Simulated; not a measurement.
# FeC6N6K2, a composed functional: a self-consistent calculation at fixed positions

Program: an electronic-structure code (development build), plane waves with its own PAW datasets. The cell is a known structure type with other elements put in, at an estimated volume. It was generated, and needn't be a real material.

## Input

Lengths are in Å, energies in eV and positions fractional. Keys for the starting density, mixing and convergence are left out.

```yaml
crystal:
  lattice:
    - [3.680038, 6.374011, 0.0]
    - [-3.680038, 6.374011, 0.0]
    - [0.0, 0.0, 6.631815]
  atoms:
    - { symbol: Fe, position: [0.0, 0.0, 0.0] }
    - { symbol: C, position: [0.2222, 0.0, 0.1748] }
    - { symbol: C, position: [0.7778, 0.2222, 0.1748] }
    - { symbol: C, position: [0.0, 0.7778, 0.1748] }
    - { symbol: C, position: [0.7778, 0.0, 0.8252] }
    - { symbol: C, position: [0.0, 0.2222, 0.8252] }
    - { symbol: C, position: [0.2222, 0.7778, 0.8252] }
    - { symbol: "N", position: [0.346, 0.0, 0.2753] }
    - { symbol: "N", position: [0.654, 0.346, 0.2753] }
    - { symbol: "N", position: [0.0, 0.654, 0.2753] }
    - { symbol: "N", position: [0.654, 0.0, 0.7247] }
    - { symbol: "N", position: [0.0, 0.346, 0.7247] }
    - { symbol: "N", position: [0.346, 0.654, 0.7247] }
    - { symbol: K, position: [0.33333, 0.33334, 0.5] }
    - { symbol: K, position: [0.66667, 0.66666, 0.5] }
kpoints:
  mp_grid: { grid: [3, 3, 3], shift: [0.0, 0.0, 0.0] }
magnetization:
  spin_polarized: false
scf:
  occupations: { method: fermi_dirac }
  lower_state_search: "off"
hamiltonian:
  pseudopotentials: { kind: paw }
  xc:
    exchange: { pbe: { weight: 1.0, kappa: 0.762, mu: 0.1423 } }
    correlation: { pbe: { weight: 1.0, beta: 0.0578 } }
basis:
  ecutwfc: 420
```

## Result

- Free energy: -11244.5938 eV per cell, -749.6396 eV per atom (its zero depends on the PAW datasets)
- Energy extrapolated to zero smearing: -11244.4045 eV per cell
- Valence electrons: 88
- k-points at the start of the run: 7
- Spin: not polarised

Electrons near each atom are the smooth valence density's integral over a sphere (radii in Å: Fe 1.40, C 1.06, N 1.02, K 1.40). The spheres may overlap, only waves up to 11 Å⁻¹ are summed, and the values aren't ionic charges.

| Atom | Electrons |
|---|---|
| Fe 1 | 16.48 |
| C 2 | 4.70 |
| C 3 | 4.70 |
| C 4 | 4.70 |
| C 5 | 4.70 |
| C 6 | 4.70 |
| C 7 | 4.70 |
| N 8 | 5.36 |
| N 9 | 5.36 |
| N 10 | 5.36 |
| N 11 | 5.36 |
| N 12 | 5.36 |
| N 13 | 5.36 |
| K 14 | 7.82 |
| K 15 | 7.82 |

Long-wave Fourier components of the smooth valence density, as its integral over the cell times exp(-iG·r), in electrons:

| h k l | d, Å | Re | Im |
|---|---|---|---|
| 0 0 1 | 6.632 | 4.46 | 0.00 |
| 0 1 0 | 6.374 | 15.1 | 0.00 |
| 1 1 0 | 6.374 | 15.1 | 0.00 |
| 1 0 0 | 6.374 | 15.1 | 0.00 |
| 0 1 1 | 4.596 | 24.2 | 0.00 |
| 0 1 -1 | 4.596 | 24.2 | 0.00 |
| 1 1 1 | 4.596 | 24.2 | 0.00 |
| 1 1 -1 | 4.596 | 24.2 | 0.00 |
| 1 0 1 | 4.596 | 24.2 | 0.00 |
| 1 0 -1 | 4.596 | 24.2 | 0.00 |
| 1 2 0 | 3.680 | 9.59 | 0.00 |
| 1 -1 0 | 3.680 | 9.59 | 0.00 |
| 2 1 0 | 3.680 | 9.59 | 0.00 |
| 0 0 2 | 3.316 | -6.32 | 0.00 |

This state isn't known to be the ground state.
